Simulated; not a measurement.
# Tl2Se4Al2, r2SCAN: a self-consistent calculation at fixed positions

Program: an electronic-structure code (development build), plane waves with its own PAW datasets. The cell matches entry 7221238 of the Crystallography Open Database, at 1.000 times its volume per atom.

## Input

Lengths are in Å, energies in eV and positions fractional. Keys for the starting density, mixing and convergence are left out.

```yaml
crystal:
  lattice:
    - [0.0, 0.0, 6.324947]
    - [4.065466, -4.065466, 3.162474]
    - [4.065466, 4.065466, -3.162474]
  atoms:
    - { symbol: Tl, position: [0.25, 0.0, 0.0] }
    - { symbol: Tl, position: [0.75, 0.0, 0.0] }
    - { symbol: Se, position: [0.6667, 0.5, 0.8334] }
    - { symbol: Se, position: [0.1667, 0.1666, 0.5] }
    - { symbol: Se, position: [0.3333, 0.5, 0.1666] }
    - { symbol: Se, position: [0.8333, 0.8334, 0.5] }
    - { symbol: Al, position: [0.75, 0.5, 0.5] }
    - { symbol: Al, position: [0.25, 0.5, 0.5] }
kpoints:
  mp_grid: { grid: [4, 3, 3], shift: [0.5, 0.0, 0.0] }
magnetization:
  spin_polarized: false
scf:
  occupations: { method: cold, width: 0.1034 }
  lower_state_search: "off"
hamiltonian:
  pseudopotentials: { kind: paw }
  xc: r2scan
basis:
  ecutwfc: 500
```

## Result

- Free energy: -45917.3942 eV per cell, -5739.6743 eV per atom (its zero depends on the PAW datasets)
- Energy extrapolated to zero smearing: -45917.3942 eV per cell
- Valence electrons: 96
- k-points at the start of the run: 12
- Spin: not polarised

Electrons near each atom are the smooth valence density's integral over a sphere (radii in Å: Tl 1.40, Se 1.40, Al 1.40). The spheres may overlap, only waves up to 11 Å⁻¹ are summed, and the values aren't ionic charges.

| Atom | Electrons |
|---|---|
| Tl 1 | 11.15 |
| Tl 2 | 11.15 |
| Se 3 | 15.08 |
| Se 4 | 15.08 |
| Se 5 | 15.08 |
| Se 6 | 15.08 |
| Al 7 | 2.06 |
| Al 8 | 2.06 |

Long-wave Fourier components of the smooth valence density, as its integral over the cell times exp(-iG·r), in electrons:

| h k l | d, Å | Re | Im |
|---|---|---|---|
| 0 0 1 | 5.749 | 3.36 | 0.00 |
| 0 1 0 | 5.749 | 3.36 | 0.00 |
| 0 1 1 | 4.066 | -5.57 | 0.00 |
| 0 1 -1 | 4.066 | -5.57 | 0.00 |
| 2 1 -1 | 3.163 | 29.7 | 0.00 |
| 1 0 -2 | 3.152 | 33.9 | 0.00 |
| 1 1 1 | 3.152 | 33.9 | 0.00 |
| 1 2 0 | 3.152 | -33.9 | 0.00 |
| 1 -1 -1 | 3.152 | -33.9 | 0.00 |
| 1 0 1 | 3.152 | -33.9 | 0.00 |
| 1 1 -2 | 3.152 | -33.9 | 0.00 |
| 1 2 -1 | 3.152 | 33.9 | 0.00 |
| 1 -1 0 | 3.152 | 33.9 | 0.00 |
| 0 0 2 | 2.875 | 24.3 | 0.00 |

This state isn't known to be the ground state.
